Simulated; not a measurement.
# N2Cl2Sr4, a composed functional: a self-consistent calculation at fixed positions

Program: an electronic-structure code (development build), plane waves with its own PAW datasets. The cell is strained, with displaced atoms. It was generated, and needn't be a real material.

## Input

Lengths are in Å, energies in eV and positions fractional. Keys for the starting density, mixing and convergence are left out.

```yaml
crystal:
  lattice:
    - [5.669071, 3.256036, 0.019818]
    - [-1.890777, 3.257919, 0.002327]
    - [0.01621, -2.157774, 6.769741]
  atoms:
    - { symbol: "N", position: [0.259744, 0.715249, 0.521997] }
    - { symbol: "N", position: [0.736224, 0.205332, 0.448134] }
    - { symbol: Cl, position: [0.042084, 0.017482, 0.0269] }
    - { symbol: Cl, position: [0.504351, 0.56271, 0.042564] }
    - { symbol: Sr, position: [0.127337, 0.267226, 0.721826] }
    - { symbol: Sr, position: [0.660275, 0.865656, 0.680026] }
    - { symbol: Sr, position: [0.404753, 0.11712, 0.29737] }
    - { symbol: Sr, position: [0.875206, 0.638329, 0.292931] }
kpoints:
  mp_grid: { grid: [3, 5, 3], shift: [0.0, 0.0, 0.0] }
magnetization:
  spin_polarized: false
scf:
  occupations: { method: fermi_dirac }
  lower_state_search: "off"
hamiltonian:
  pseudopotentials: { kind: paw }
  xc: { exchange: r2scan, correlation: pbe }
basis:
  ecutwfc: 500
```

## Result

- Free energy: -17167.1659 eV per cell, -2145.8957 eV per atom (its zero depends on the PAW datasets)
- Energy extrapolated to zero smearing: -17167.1659 eV per cell
- Valence electrons: 64
- k-points at the start of the run: 23
- Spin: not polarised

Electrons near each atom are the smooth valence density's integral over a sphere (radii in Å: N 1.02, Cl 1.28, Sr 1.40). The spheres may overlap, only waves up to 11 Å⁻¹ are summed, and the values aren't ionic charges.

| Atom | Electrons |
|---|---|
| N 1 | 4.70 |
| N 2 | 4.88 |
| Cl 3 | 6.37 |
| Cl 4 | 6.39 |
| Sr 5 | 8.18 |
| Sr 6 | 8.16 |
| Sr 7 | 8.34 |
| Sr 8 | 8.26 |

Long-wave Fourier components of the smooth valence density, as its integral over the cell times exp(-iG·r), in electrons:

| h k l | d, Å | Re | Im |
|---|---|---|---|
| 0 0 1 | 6.774 | -7.36 | -3.94 |
| 1 0 0 | 6.461 | -0.62 | 0.64 |
| 1 0 -1 | 5.079 | -0.91 | -5.84 |
| 1 0 1 | 4.354 | 4.15 | 0.01 |
| 0 1 0 | 3.630 | 4.30 | 0.37 |
| 0 1 -1 | 3.628 | -2.28 | -2.00 |
| 0 0 2 | 3.387 | -2.93 | -2.41 |
| 2 0 0 | 3.230 | -0.80 | -2.21 |
| 1 -1 0 | 3.228 | 3.85 | 1.40 |
| 1 1 -1 | 3.214 | 2.34 | -4.10 |
| 1 0 -2 | 3.208 | 0.34 | -2.49 |
| 1 -1 1 | 3.115 | -3.70 | 3.22 |
| 2 0 -1 | 3.106 | -2.90 | 2.77 |
| 1 1 0 | 3.106 | -4.30 | -2.13 |

This state isn't known to be the ground state.
